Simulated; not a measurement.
# Se4Sr2Sn, r2SCAN: a self-consistent calculation at fixed positions

Program: an electronic-structure code (development build), plane waves with its own PAW datasets. The cell is disordered. It was generated, and needn't be a real material.

## Input

Lengths are in Å, energies in eV and positions fractional. Keys for the starting density, mixing and convergence are left out.

```yaml
crystal:
  lattice:
    - [4.792988, 0.732432, 1.123299]
    - [-1.026856, 5.41692, 0.398542]
    - [-1.033256, -0.698776, 5.838053]
  atoms:
    - { symbol: Se, position: [0.513828, 0.813028, 0.460792] }
    - { symbol: Se, position: [0.647063, 0.201683, 0.136887] }
    - { symbol: Sr, position: [0.741196, 0.67593, 0.898231] }
    - { symbol: Sr, position: [0.012031, 0.535683, 0.382169] }
    - { symbol: Se, position: [0.848289, 0.177756, 0.737166] }
    - { symbol: Se, position: [0.445873, 0.252294, 0.532866] }
    - { symbol: Sn, position: [0.261485, 0.002971, 0.90544] }
kpoints:
  mp_grid: { grid: [4, 3, 3], shift: [0.0, 0.0, 0.5] }
magnetization:
  spin_polarized: false
scf:
  occupations: { method: fermi_dirac }
  lower_state_search: "off"
hamiltonian:
  pseudopotentials: { kind: paw }
  xc: r2scan
basis:
  ecutwfc: 500
```

## Result

- Free energy: -35062.9248 eV per cell, -5008.9893 eV per atom (its zero depends on the PAW datasets)
- Energy extrapolated to zero smearing: -35062.8666 eV per cell
- Valence electrons: 98
- k-points at the start of the run: 19
- Spin: not polarised

Electrons near each atom are the smooth valence density's integral over a sphere (radii in Å: Se 1.40, Sr 1.40, Sn 1.40). The spheres may overlap, only waves up to 11 Å⁻¹ are summed, and the values aren't ionic charges.

| Atom | Electrons |
|---|---|
| Se 1 | 15.23 |
| Se 2 | 15.21 |
| Sr 3 | 8.18 |
| Sr 4 | 8.14 |
| Se 5 | 15.39 |
| Se 6 | 15.32 |
| Sn 7 | 12.41 |

Long-wave Fourier components of the smooth valence density, as its integral over the cell times exp(-iG·r), in electrons:

| h k l | d, Å | Re | Im |
|---|---|---|---|
| 0 0 1 | 5.965 | -9.47 | 8.92 |
| 0 1 0 | 5.527 | 16.5 | -18.9 |
| 1 0 0 | 4.973 | -21.1 | 14.2 |
| 0 1 -1 | 4.077 | 2.64 | -12.3 |
| 0 1 1 | 4.031 | 13.5 | 6.77 |
| 1 0 1 | 3.890 | 13.1 | 14.8 |
| 1 0 -1 | 3.753 | 12.7 | -3.28 |
| 1 -1 0 | 3.730 | -17.8 | -5.61 |
| 1 1 0 | 3.664 | -1.47 | -2.21 |
| 1 -1 1 | 3.214 | -2.91 | -1.59 |
| 1 1 1 | 3.150 | 22.8 | 2.15 |
| 1 -1 -1 | 3.114 | 2.22 | -21.3 |
| 1 1 -1 | 3.095 | 0.16 | -11.1 |
| 0 0 2 | 2.983 | 12.1 | 4.90 |

This state isn't known to be the ground state.
